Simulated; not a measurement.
# Pb2Co6, PBEsol with spin-orbit coupling: a self-consistent calculation at fixed positions

Program: an electronic-structure code (development build), plane waves with its own PAW datasets. The cell is a known structure type with other elements put in, at an estimated volume. It was generated, and needn't be a real material.

## Input

Lengths are in Å, energies in eV and positions fractional. Keys for the starting density, mixing and convergence are left out.

```yaml
crystal:
  lattice:
    - [4.9182159, 0.0, 0.0]
    - [0.0, 4.9182159, 0.0]
    - [0.0, 0.0, 4.9182159]
  atoms:
    - { symbol: Pb, position: [0.0, 0.0, 0.0] }
    - { symbol: Pb, position: [0.5, 0.5, 0.5] }
    - { symbol: Co, position: [0.25, 0.0, 0.5], spin: 3, spin_axis: [1.0, 0.0, 0.0] }
    - { symbol: Co, position: [0.5, 0.75, 0.0], spin: 3, spin_axis: [1.0, 0.0, 0.0] }
    - { symbol: Co, position: [0.75, 0.0, 0.5], spin: 3, spin_axis: [1.0, 0.0, 0.0] }
    - { symbol: Co, position: [0.5, 0.25, 0.0], spin: 3, spin_axis: [1.0, 0.0, 0.0] }
    - { symbol: Co, position: [0.0, 0.5, 0.75], spin: 3, spin_axis: [1.0, 0.0, 0.0] }
    - { symbol: Co, position: [0.0, 0.5, 0.25], spin: 3, spin_axis: [1.0, 0.0, 0.0] }
kpoints:
  mp_grid: { grid: [4, 4, 4], shift: [0.0, 0.0, 0.0] }
magnetization:
  noncollinear: true
  spin_orbit: true
scf:
  occupations: { method: fermi_dirac }
hamiltonian:
  pseudopotentials: { kind: paw_fr }
  xc: pbesol
basis:
  ecutwfc: 420
```

## Result

- Free energy: -54140.4200 eV per cell, -6767.5525 eV per atom (its zero depends on the PAW datasets)
- Energy extrapolated to zero smearing: -54140.1865 eV per cell
- Valence electrons: 130
- k-points at the start of the run: 18
- Spin: spinor wavefunctions
- Total spin moment of the cell: about (10.1, 0.0, 0.0) μB

Electrons near each atom are the smooth valence density's integral over a sphere (radii in Å: Pb 1.40, Co 1.39). The spheres may overlap, only waves up to 11 Å⁻¹ are summed, and the values aren't ionic charges. The spin moments are the program's own, under a smooth weight round each atom that overlaps its neighbours', so an atom can show some of a neighbour's spin and they needn't add up to the total.

| Atom | Electrons | Spin moment (x, y, z), μB |
|---|---|---|
| Pb 1 | 12.29 | 0.00, 0.00, 0.00 |
| Pb 2 | 12.29 | 0.00, 0.00, 0.00 |
| Co 3 | 16.47 | 1.64, 0.00, 0.00 |
| Co 4 | 16.47 | 1.64, 0.00, 0.00 |
| Co 5 | 16.47 | 1.64, 0.00, 0.00 |
| Co 6 | 16.47 | 1.64, 0.00, 0.00 |
| Co 7 | 16.47 | 1.64, 0.00, 0.00 |
| Co 8 | 16.47 | 1.64, 0.00, 0.00 |

Long-wave Fourier components of the smooth valence density, as its integral over the cell times exp(-iG·r), in electrons:

| h k l | d, Å | Re | Im |
|---|---|---|---|
| 0 1 1 | 3.478 | -9.71 | 0.00 |
| 0 1 -1 | 3.478 | -9.71 | 0.00 |
| 1 0 1 | 3.478 | -9.71 | 0.00 |
| 1 0 -1 | 3.478 | -9.71 | 0.00 |
| 1 1 0 | 3.478 | -9.71 | 0.00 |
| 1 -1 0 | 3.478 | -9.71 | 0.00 |
| 0 0 2 | 2.459 | 34.2 | 0.00 |
| 0 2 0 | 2.459 | 34.2 | 0.00 |
| 2 0 0 | 2.459 | 34.2 | 0.00 |
| 0 1 2 | 2.200 | 41.2 | 0.00 |
| 0 1 -2 | 2.200 | 41.2 | 0.00 |
| 0 2 1 | 2.200 | -41.2 | 0.00 |
| 0 2 -1 | 2.200 | -41.2 | 0.00 |
| 1 0 2 | 2.200 | -41.2 | 0.00 |

This state isn't known to be the ground state.
